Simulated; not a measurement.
# Ti2Sb2S4Br2, LDA +U: a self-consistent calculation at fixed positions

Program: an electronic-structure code (development build), plane waves with its own PAW datasets. The cell is a known structure type with other elements put in, at an estimated volume. It was generated, and needn't be a real material.

## Input

Lengths are in Å, energies in eV and positions fractional. Keys for the starting density, mixing and convergence are left out.

```yaml
crystal:
  lattice:
    - [0.0, 3.903748, 0.0]
    - [6.421433, -1.951874, 0.0]
    - [0.169576, 0.0, -9.715061]
  atoms:
    - { symbol: Ti, position: [0.0, 0.0, 0.5], spin: 1.0 }
    - { symbol: Sb, position: [0.291, 0.582, 0.8094] }
    - { symbol: Sb, position: [0.709, 0.418, 0.1906] }
    - { symbol: S, position: [0.924, 0.848, 0.757] }
    - { symbol: S, position: [0.076, 0.152, 0.243] }
    - { symbol: Br, position: [0.366, 0.732, 0.4299] }
    - { symbol: Br, position: [0.634, 0.268, 0.5701] }
    - { symbol: S, position: [0.36, 0.72, 0.04884] }
    - { symbol: S, position: [0.64, 0.28, 0.95116] }
    - { symbol: Ti, position: [0.0, 0.0, 0.0], spin: 1.0 }
kpoints:
  mp_grid: { grid: [5, 3, 2], shift: [0.5, 0.0, 0.0] }
magnetization:
  spin_polarized: true
scf:
  occupations: { method: fermi_dirac, width: 0.0308 }
hamiltonian:
  pseudopotentials: { kind: paw }
  xc: lda
  hubbard:
    projectors: all-electron-ortho-atomic
    sites:
      - { species: Ti, l: d, u_eff: 2.63 }
      - { species: S, l: p, u_eff: 0.0 }
    v: [{ species: [Ti, S], l: [d, p], v: 0.66, r_cut: 3.085 }]
basis:
  ecutwfc: 420
```

## Result

- Free energy: -26442.0193 eV per cell, -2644.2019 eV per atom (its zero depends on the PAW datasets)
- Energy extrapolated to zero smearing: -26442.0193 eV per cell
- Valence electrons: 92
- k-points at the start of the run: 16
- Spin: collinear
- Total spin moment of the cell: about 4.0 μB

Electrons near each atom are the smooth valence density's integral over a sphere (radii in Å: Ti 1.40, Sb 1.40, S 1.32, Br 1.40). The spheres may overlap, only waves up to 11 Å⁻¹ are summed, and the values aren't ionic charges. The spin moments are the program's own, from other spheres that don't overlap.

| Atom | Electrons | Spin moment, μB |
|---|---|---|
| Ti 1 | 10.66 | 1.52 |
| Sb 2 | 12.93 | 0.05 |
| Sb 3 | 12.93 | 0.05 |
| S 4 | 5.29 | -0.02 |
| S 5 | 5.29 | -0.02 |
| Br 6 | 6.09 | -0.01 |
| Br 7 | 6.09 | -0.01 |
| S 8 | 5.29 | -0.02 |
| S 9 | 5.29 | -0.02 |
| Ti 10 | 10.72 | 1.45 |

Long-wave Fourier components of the smooth valence density, as its integral over the cell times exp(-iG·r), in electrons:

| h k l | d, Å | Re | Im |
|---|---|---|---|
| 0 0 1 | 9.715 | 9.60 | 0.00 |
| 0 1 0 | 6.420 | 1.05 | 0.00 |
| 0 1 1 | 5.400 | -19.5 | 0.00 |
| 0 1 -1 | 5.314 | 3.41 | 0.00 |
| 0 0 2 | 4.857 | 6.74 | 0.00 |
| 0 1 2 | 3.907 | 14.9 | 0.00 |
| 0 1 -2 | 3.842 | 34.3 | 0.00 |
| 1 0 0 | 3.735 | 8.14 | 0.00 |
| 1 -1 0 | 3.735 | 8.13 | 0.00 |
| 1 0 1 | 3.492 | 9.80 | 0.00 |
| 1 -1 -1 | 3.492 | 9.80 | 0.00 |
| 1 0 -1 | 3.480 | -11.9 | 0.00 |
| 1 -1 1 | 3.480 | -11.9 | 0.00 |
| 0 0 3 | 3.238 | -15.5 | 0.00 |

This state isn't known to be the ground state.
